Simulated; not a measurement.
# O16P4In4, r2SCAN: a self-consistent calculation at fixed positions

Program: an electronic-structure code (development build), plane waves with its own PAW datasets. The cell is a slab in vacuum. It was generated, and needn't be a real material.

## Input

Lengths are in Å, energies in eV and positions fractional. Keys for the starting density, mixing and convergence are left out.

```yaml
crystal:
  lattice:
    - [4.791195, 0.0, 0.0]
    - [0.34693, 6.622046, 0.0]
    - [0.0, 0.0, 24.62016192]
  atoms:
    - { symbol: O, position: [0.671234, 0.764178, 0.36043224] }
    - { symbol: O, position: [0.297421, 0.749137, 0.53918982] }
    - { symbol: O, position: [0.927155, 0.2372, 0.45994723] }
    - { symbol: O, position: [0.574408, 0.226368, 0.6390532] }
    - { symbol: O, position: [0.610088, 0.237771, 0.37823619] }
    - { symbol: O, position: [0.283598, 0.221225, 0.54172137] }
    - { symbol: O, position: [0.000178, 0.731586, 0.45083016] }
    - { symbol: O, position: [0.637398, 0.723262, 0.62781159] }
    - { symbol: P, position: [0.282887, 0.739395, 0.47757086] }
    - { symbol: P, position: [0.954074, 0.736773, 0.65475451] }
    - { symbol: P, position: [0.315759, 0.230114, 0.3452455] }
    - { symbol: P, position: [0.960802, 0.251354, 0.52672396] }
    - { symbol: In, position: [0.811986, 0.998581, 0.41835015] }
    - { symbol: In, position: [0.45257, 0.965415, 0.58618424] }
    - { symbol: In, position: [0.808878, 0.505113, 0.41781692] }
    - { symbol: In, position: [0.452037, 0.476229, 0.58374478] }
    - { symbol: O, position: [0.488136, 0.943455, 0.45731006] }
    - { symbol: O, position: [0.083094, 0.926373, 0.62765896] }
    - { symbol: O, position: [0.157667, 0.471153, 0.36901286] }
    - { symbol: O, position: [0.787552, 0.434879, 0.54375576] }
    - { symbol: O, position: [0.150018, 0.055622, 0.37046315] }
    - { symbol: O, position: [0.762054, 0.055487, 0.54446158] }
    - { symbol: O, position: [0.492138, 0.576028, 0.45523896] }
    - { symbol: O, position: [0.108318, 0.509582, 0.62826625] }
kpoints:
  mp_grid: { grid: [4, 3, 1], shift: [0.0, 0.0, 0.0] }
magnetization:
  spin_polarized: false
scf:
  occupations: { method: fermi_dirac }
  lower_state_search: "off"
hamiltonian:
  pseudopotentials: { kind: paw }
  xc: r2scan
efield:
  axis: 3
  dipole_correction: true
basis:
  ecutwfc: 500
```

## Result

- Free energy: -34571.7734 eV per cell, -1440.4906 eV per atom (its zero depends on the PAW datasets)
- Energy extrapolated to zero smearing: -34571.5000 eV per cell
- Valence electrons: 168
- k-points at the start of the run: 7
- Spin: not polarised

Electrons near each atom are the smooth valence density's integral over a sphere (radii in Å: O 0.95, P 1.39, In 1.40). The spheres may overlap, only waves up to 11 Å⁻¹ are summed, and the values aren't ionic charges.

| Atom | Electrons |
|---|---|
| O 1 | 5.40 |
| O 2 | 6.02 |
| O 3 | 5.93 |
| O 4 | 5.43 |
| O 5 | 5.86 |
| O 6 | 5.90 |
| O 7 | 6.06 |
| O 8 | 5.86 |
| P 9 | 9.03 |
| P 10 | 6.51 |
| P 11 | 6.52 |
| P 12 | 8.43 |
| In 13 | 12.15 |
| In 14 | 11.98 |
| In 15 | 12.15 |
| In 16 | 11.95 |
| O 17 | 5.80 |
| O 18 | 5.84 |
| O 19 | 5.62 |
| O 20 | 6.05 |
| O 21 | 5.85 |
| O 22 | 5.83 |
| O 23 | 6.06 |
| O 24 | 5.71 |

Long-wave Fourier components of the smooth valence density, as the integral over the cell of the density times exp(-iG·r), in electrons:

| h k l | d, Å | Re | Im |
|---|---|---|---|
| 0 0 1 | 24.620 | -138 | 0.31 |
| 0 0 2 | 12.310 | 67.1 | -0.23 |
| 0 0 3 | 8.207 | 5.19 | -0.35 |
| 0 1 0 | 6.622 | 0.98 | 1.51 |
| 0 1 1 | 6.395 | -6.45 | -2.17 |
| 0 1 -1 | 6.395 | 4.72 | -0.10 |
| 0 0 4 | 6.155 | -44.9 | 1.21 |
| 0 1 2 | 5.832 | 5.78 | 1.46 |
| 0 1 -2 | 5.832 | -4.55 | -0.92 |
| 0 1 3 | 5.154 | 1.59 | 0.22 |
| 0 1 -3 | 5.154 | -2.40 | 0.87 |
| 0 0 5 | 4.924 | 45.0 | -1.90 |
| 1 0 0 | 4.785 | -9.49 | 10.3 |
| 1 0 1 | 4.697 | 16.0 | -18.2 |

This state isn't known to be the ground state.
